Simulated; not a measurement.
# PdRb2Cl6, PBE: a self-consistent calculation at fixed positions

Program: an electronic-structure code (development build), plane waves with its own PAW datasets. The cell is strained, with displaced atoms. It was generated, and needn't be a real material.

## Input

Lengths are in Å, energies in eV and positions fractional. Keys for the starting density, mixing and convergence are left out.

```yaml
crystal:
  lattice:
    - [-0.035047, 4.938372, 5.057723]
    - [4.980066, -0.034001, 5.056676]
    - [4.989761, 4.94702, -0.043695]
  atoms:
    - { symbol: Pd, position: [0.956978, 0.01437, 0.026454] }
    - { symbol: Rb, position: [0.237599, 0.297495, 0.225161] }
    - { symbol: Rb, position: [0.759377, 0.765896, 0.710337] }
    - { symbol: Cl, position: [0.75445, 0.267007, 0.240073] }
    - { symbol: Cl, position: [0.245233, 0.72743, 0.285144] }
    - { symbol: Cl, position: [0.238201, 0.75441, 0.751337] }
    - { symbol: Cl, position: [0.773204, 0.262758, 0.708359] }
    - { symbol: Cl, position: [0.259505, 0.310247, 0.739846] }
    - { symbol: Cl, position: [0.725522, 0.766331, 0.250766] }
kpoints:
  mp_grid: { grid: [3, 3, 3], shift: [0.5, 0.5, 0.0] }
magnetization:
  spin_polarized: false
scf:
  occupations: { method: fermi_dirac }
  lower_state_search: "off"
hamiltonian:
  pseudopotentials: { kind: paw }
  xc: pbe
basis:
  ecutwfc: 420
```

## Result

- Free energy: -19993.1082 eV per cell, -2221.4565 eV per atom (its zero depends on the PAW datasets)
- Energy extrapolated to zero smearing: -19993.0435 eV per cell
- Valence electrons: 78
- k-points at the start of the run: 14
- Spin: not polarised

Electrons near each atom are the smooth valence density's integral over a sphere (radii in Å: Pd 1.40, Rb 1.40, Cl 1.28). The spheres may overlap, only waves up to 11 Å⁻¹ are summed, and the values aren't ionic charges.

| Atom | Electrons |
|---|---|
| Pd 1 | 16.91 |
| Rb 2 | 7.45 |
| Rb 3 | 7.45 |
| Cl 4 | 6.16 |
| Cl 5 | 6.07 |
| Cl 6 | 6.08 |
| Cl 7 | 6.09 |
| Cl 8 | 6.05 |
| Cl 9 | 6.11 |

Long-wave Fourier components of the smooth valence density, as the integral over the cell of the density times exp(-iG·r), in electrons:

| h k l | d, Å | Re | Im |
|---|---|---|---|
| 0 0 1 | 5.812 | 12.0 | -2.71 |
| 1 0 0 | 5.799 | 16.5 | 4.00 |
| 0 1 0 | 5.798 | 10.9 | -0.77 |
| 1 1 1 | 5.745 | 13.2 | 0.63 |
| 1 1 0 | 5.079 | 13.2 | 6.50 |
| 0 1 1 | 5.002 | 12.2 | -5.15 |
| 1 0 1 | 4.960 | 13.1 | 0.61 |
| 1 0 -1 | 3.580 | 12.5 | 2.81 |
| 0 1 -1 | 3.563 | 14.2 | -1.55 |
| 1 2 1 | 3.548 | 15.0 | 1.32 |
| 2 1 1 | 3.533 | 14.1 | 5.40 |
| 1 -1 0 | 3.531 | 12.7 | 8.97 |
| 1 1 2 | 3.513 | 13.8 | -1.16 |
| 1 1 -1 | 3.065 | 10.9 | 3.55 |

This state isn't known to be the ground state.
